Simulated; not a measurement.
# SeTl2Cl6, Hartree-Fock: a self-consistent calculation at fixed positions

Program: an electronic-structure code (development build), plane waves with its own PAW datasets. The cell is a known structure type with other elements put in, at an estimated volume. It was generated, and needn't be a real material.

## Input

Lengths are in Å, energies in eV and positions fractional. Keys for the starting density, mixing and convergence are left out.

```yaml
crystal:
  lattice:
    - [0.0, 4.995046, 4.995046]
    - [4.995046, 0.0, 4.995046]
    - [4.995046, 4.995046, 0.0]
  atoms:
    - { symbol: Se, position: [0.0, 0.0, 0.0] }
    - { symbol: Tl, position: [0.25, 0.25, 0.25] }
    - { symbol: Tl, position: [0.75, 0.75, 0.75] }
    - { symbol: Cl, position: [0.755, 0.245, 0.245] }
    - { symbol: Cl, position: [0.245, 0.755, 0.245] }
    - { symbol: Cl, position: [0.245, 0.755, 0.755] }
    - { symbol: Cl, position: [0.755, 0.245, 0.755] }
    - { symbol: Cl, position: [0.245, 0.245, 0.755] }
    - { symbol: Cl, position: [0.755, 0.755, 0.245] }
kpoints:
  mp_grid: { grid: [2, 2, 2], shift: [0, 0, 0] }
magnetization:
  spin_polarized: false
scf:
  occupations: { method: fermi_dirac }
hamiltonian:
  pseudopotentials: { kind: paw }
  xc: hf
basis:
  ecutwfc: 420
```

## Result

The hybrid ran on the mesh above. Its free energy and density were then corrected to a 3×3×3 mesh, by adding the change that a PBE run showed between the two meshes.

- Free energy: -34445.1553 eV per cell, -3827.2395 eV per atom (its zero depends on the PAW datasets)
- Valence electrons: 84
- k-points at the start of the run: 3
- Spin: not polarised

Electrons near each atom are the smooth valence density's integral over a sphere (radii in Å: Se 1.40, Tl 1.40, Cl 1.28). The spheres may overlap, only waves up to 11 Å⁻¹ are summed, and the values aren't ionic charges.

| Atom | Electrons |
|---|---|
| Se 1 | 14.46 |
| Tl 2 | 11.07 |
| Tl 3 | 11.07 |
| Cl 4 | 6.22 |
| Cl 5 | 6.22 |
| Cl 6 | 6.22 |
| Cl 7 | 6.22 |
| Cl 8 | 6.22 |
| Cl 9 | 6.22 |

Long-wave Fourier components of the smooth valence density, as its integral over the cell times exp(-iG·r), in electrons:

| h k l | d, Å | Re | Im |
|---|---|---|---|
| 0 0 1 | 5.768 | 14.9 | 0.00 |
| 0 1 0 | 5.768 | 14.9 | 0.00 |
| 1 0 0 | 5.768 | 14.9 | 0.00 |
| 1 1 1 | 5.768 | 14.9 | 0.00 |
| 0 1 1 | 4.995 | 4.34 | 0.00 |
| 1 0 1 | 4.995 | 4.34 | 0.00 |
| 1 1 0 | 4.995 | 4.34 | 0.00 |
| 1 2 1 | 3.532 | 18.9 | 0.00 |
| 2 1 1 | 3.532 | 18.9 | 0.00 |
| 0 1 -1 | 3.532 | 18.9 | 0.00 |
| 1 0 -1 | 3.532 | 18.9 | 0.00 |
| 1 1 2 | 3.532 | 18.9 | 0.00 |
| 1 -1 0 | 3.532 | 18.9 | 0.00 |
| 0 1 2 | 3.012 | 10.3 | 0.00 |

This state isn't known to be the ground state.
